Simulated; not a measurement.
# GeLiGa, a composed functional: a self-consistent calculation at fixed positions

Program: an electronic-structure code (development build), plane waves with its own PAW datasets. The cell is a known structure type with other elements put in, at an estimated volume. It was generated, and needn't be a real material.

## Input

Lengths are in Å, energies in eV and positions fractional. Keys for the starting density, mixing and convergence are left out.

```yaml
crystal:
  lattice:
    - [0.0, 3.131994, 3.131994]
    - [3.131994, 0.0, 3.131994]
    - [3.131994, 3.131994, 0.0]
  atoms:
    - { symbol: Ge, position: [0.5, 0.5, 0.5] }
    - { symbol: Li, position: [0.0, 0.0, 0.0] }
    - { symbol: Ga, position: [0.25, 0.25, 0.25] }
kpoints:
  mp_grid: { grid: [3, 3, 3], shift: [0, 0, 0] }
magnetization:
  spin_polarized: false
scf:
  occupations: { method: gaussian, width: 0.0147 }
hamiltonian:
  pseudopotentials: { kind: paw }
  xc: { preset: r2scan0, exx: 0.236 }
basis:
  ecutwfc: 500
```

## Result

The hybrid ran on the mesh above. Its free energy and density were then corrected to a 5×5×5 mesh, by adding the change that an r2SCAN run showed between the two meshes.

- Free energy: -8296.7533 eV per cell, -2765.5844 eV per atom (its zero depends on the PAW datasets)
- Valence electrons: 30
- k-points at the start of the run: 4
- Spin: not polarised

Electrons near each atom are the smooth valence density's integral over a sphere (radii in Å: Ge 1.40, Li 1.40, Ga 1.40). The spheres may overlap, only waves up to 11 Å⁻¹ are summed, and the values aren't ionic charges.

| Atom | Electrons |
|---|---|
| Ge 1 | 12.86 |
| Li 2 | 2.65 |
| Ga 3 | 11.99 |

Long-wave Fourier components of the smooth valence density, as the integral over the cell of the density times exp(-iG·r), in electrons:

| h k l | d, Å | Re | Im |
|---|---|---|---|
| 0 0 1 | 3.616 | -8.71 | -9.97 |
| 0 1 0 | 3.616 | -8.71 | -9.97 |
| 1 0 0 | 3.616 | -8.71 | -9.97 |
| 1 1 1 | 3.616 | -8.71 | 9.97 |
| 0 1 1 | 3.132 | 2.45 | 0.00 |
| 1 0 1 | 3.132 | 2.45 | 0.00 |
| 1 1 0 | 3.132 | 2.45 | 0.00 |
| 0 1 -1 | 2.215 | 16.9 | 0.00 |
| 1 0 -1 | 2.215 | 16.9 | 0.00 |
| 1 1 2 | 2.215 | 16.9 | 0.00 |
| 1 2 1 | 2.215 | 16.9 | 0.00 |
| 1 -1 0 | 2.215 | 16.9 | 0.00 |
| 2 1 1 | 2.215 | 16.9 | 0.00 |
| 0 1 2 | 1.889 | -5.44 | 6.57 |

This state isn't known to be the ground state.
